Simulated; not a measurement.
# CmAs, PBE +U with spin-orbit coupling: a self-consistent calculation at fixed positions

Program: an electronic-structure code (development build), plane waves with its own PAW datasets. The cell is a known structure type with other elements put in, at an estimated volume. It was generated, and needn't be a real material.

## Input

Lengths are in Å, energies in eV and positions fractional. Keys for the starting density, mixing and convergence are left out.

```yaml
crystal:
  lattice:
    - [0.0, 2.91637467, 2.91637467]
    - [2.91637467, 0.0, 2.91637467]
    - [2.91637467, 2.91637467, 0.0]
  atoms:
    - { symbol: Cm, position: [0.0, 0.0, 0.0] }
    - { symbol: As, position: [0.5, 0.5, 0.5] }
kpoints:
  mp_grid: { grid: [5, 5, 5], shift: [0.0, 0.0, 0.0] }
magnetization:
  noncollinear: true
  spin_orbit: true
scf:
  occupations: { method: fermi_dirac }
hamiltonian:
  pseudopotentials: { kind: paw_fr }
  xc: pbe
  hubbard:
    projectors: all-electron-ortho-atomic
    sites: [{ species: Cm, l: f, u_eff: 4.83 }]
    double_counting: amf
basis:
  ecutwfc: 420
```

## Result

- Free energy: -21169.6678 eV per cell, -10584.8339 eV per atom (its zero depends on the PAW datasets)
- Energy extrapolated to zero smearing: -21169.6147 eV per cell
- Valence electrons: 33
- k-points at the start of the run: 10
- Spin: spinor wavefunctions, with every site's spin moment under 0.01 μB

Electrons near each atom are the smooth valence density's integral over a sphere (radii in Å: Cm 1.40, As 1.40). The spheres may overlap, only waves up to 11 Å⁻¹ are summed, and the values aren't ionic charges.

| Atom | Electrons |
|---|---|
| Cm 1 | 15.39 |
| As 2 | 14.27 |

Eigenvalues of the Hubbard occupation matrices (spin and orbital together):

- Cm 1 5f: 0.01 0.01 0.01 0.01 0.01 0.01 0.61 0.61 0.99 0.99 0.99 0.99 0.99 0.99

Long-wave Fourier components of the smooth valence density, as its integral over the cell times exp(-iG·r), in electrons:

| h k l | d, Å | Re | Im |
|---|---|---|---|
| 0 0 1 | 3.368 | -0.21 | 0.00 |
| 0 1 0 | 3.368 | -0.21 | 0.00 |
| 1 0 0 | 3.368 | -0.21 | 0.00 |
| 1 1 1 | 3.368 | -0.21 | 0.00 |
| 0 1 1 | 2.916 | 19.2 | 0.00 |
| 1 0 1 | 2.916 | 19.2 | 0.00 |
| 1 1 0 | 2.916 | 19.2 | 0.00 |
| 0 1 -1 | 2.062 | 13.1 | 0.00 |
| 1 0 -1 | 2.062 | 13.1 | 0.00 |
| 1 1 2 | 2.062 | 13.1 | 0.00 |
| 1 2 1 | 2.062 | 13.1 | 0.00 |
| 1 -1 0 | 2.062 | 13.1 | 0.00 |
| 2 1 1 | 2.062 | 13.1 | 0.00 |
| 0 1 2 | 1.759 | -1.91 | 0.00 |

A later search on this cell and these settings reached a state 559 meV per atom lower, so the state above isn't the ground state. An open f shell has many self-consistent states, and a run often ends in a higher one.
